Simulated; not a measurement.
# Ge2Lu2Au2, PBE: a self-consistent calculation at fixed positions

Program: an electronic-structure code (development build), plane waves with its own PAW datasets. The cell is strained, with displaced atoms. It was generated, and needn't be a real material.

## Input

Lengths are in Å, energies in eV and positions fractional. Keys for the starting density, mixing and convergence are left out.

```yaml
crystal:
  lattice:
    - [4.448872, 0.039571, -0.01492]
    - [-2.190166, 3.877914, 0.008315]
    - [-0.024246, 0.001604, 7.262462]
  atoms:
    - { symbol: Ge, position: [0.334488, 0.672474, 0.283033] }
    - { symbol: Ge, position: [0.672937, 0.340039, 0.799607] }
    - { symbol: Lu, position: [0.97022, 0.964569, 0.004206] }
    - { symbol: Lu, position: [0.029361, 0.040635, 0.487117] }
    - { symbol: Au, position: [0.340856, 0.670381, 0.718873] }
    - { symbol: Au, position: [0.679074, 0.308916, 0.171645] }
kpoints:
  mp_grid: { grid: [5, 5, 3], shift: [0.0, 0.5, 0.5] }
magnetization:
  spin_polarized: false
scf:
  occupations: { method: fermi_dirac }
  lower_state_search: "off"
hamiltonian:
  pseudopotentials: { kind: paw }
  xc: pbe
basis:
  ecutwfc: 420
```

## Result

- Free energy: -64357.6279 eV per cell, -10726.2713 eV per atom (its zero depends on the PAW datasets)
- Energy extrapolated to zero smearing: -64357.6085 eV per cell
- Valence electrons: 116
- k-points at the start of the run: 38
- Spin: not polarised

Electrons near each atom are the smooth valence density's integral over a sphere (radii in Å: Ge 1.40, Lu 1.40, Au 1.40). The spheres may overlap, only waves up to 11 Å⁻¹ are summed, and the values aren't ionic charges.

| Atom | Electrons |
|---|---|
| Ge 1 | 13.01 |
| Ge 2 | 13.06 |
| Lu 3 | 22.92 |
| Lu 4 | 22.76 |
| Au 5 | 17.98 |
| Au 6 | 18.03 |

Long-wave Fourier components of the smooth valence density, as the integral over the cell of the density times exp(-iG·r), in electrons:

| h k l | d, Å | Re | Im |
|---|---|---|---|
| 0 0 1 | 7.262 | 6.23 | -1.08 |
| 0 1 0 | 3.897 | 14.9 | -0.91 |
| 1 0 0 | 3.893 | 13.9 | 1.14 |
| 1 -1 0 | 3.834 | 11.2 | 2.65 |
| 0 0 2 | 3.631 | -0.84 | -3.82 |
| 1 0 -1 | 3.439 | -4.99 | 22.6 |
| 0 1 1 | 3.435 | -6.32 | -8.30 |
| 0 1 -1 | 3.433 | 3.37 | 0.58 |
| 1 0 1 | 3.423 | 1.78 | 15.8 |
| 1 -1 -1 | 3.399 | -1.14 | -13.4 |
| 1 -1 1 | 3.382 | -5.46 | -13.0 |
| 1 0 -2 | 2.663 | 42.6 | 0.36 |
| 0 1 2 | 2.657 | 42.4 | -2.51 |
| 0 1 -2 | 2.656 | 47.5 | -6.72 |

This state isn't known to be the ground state.
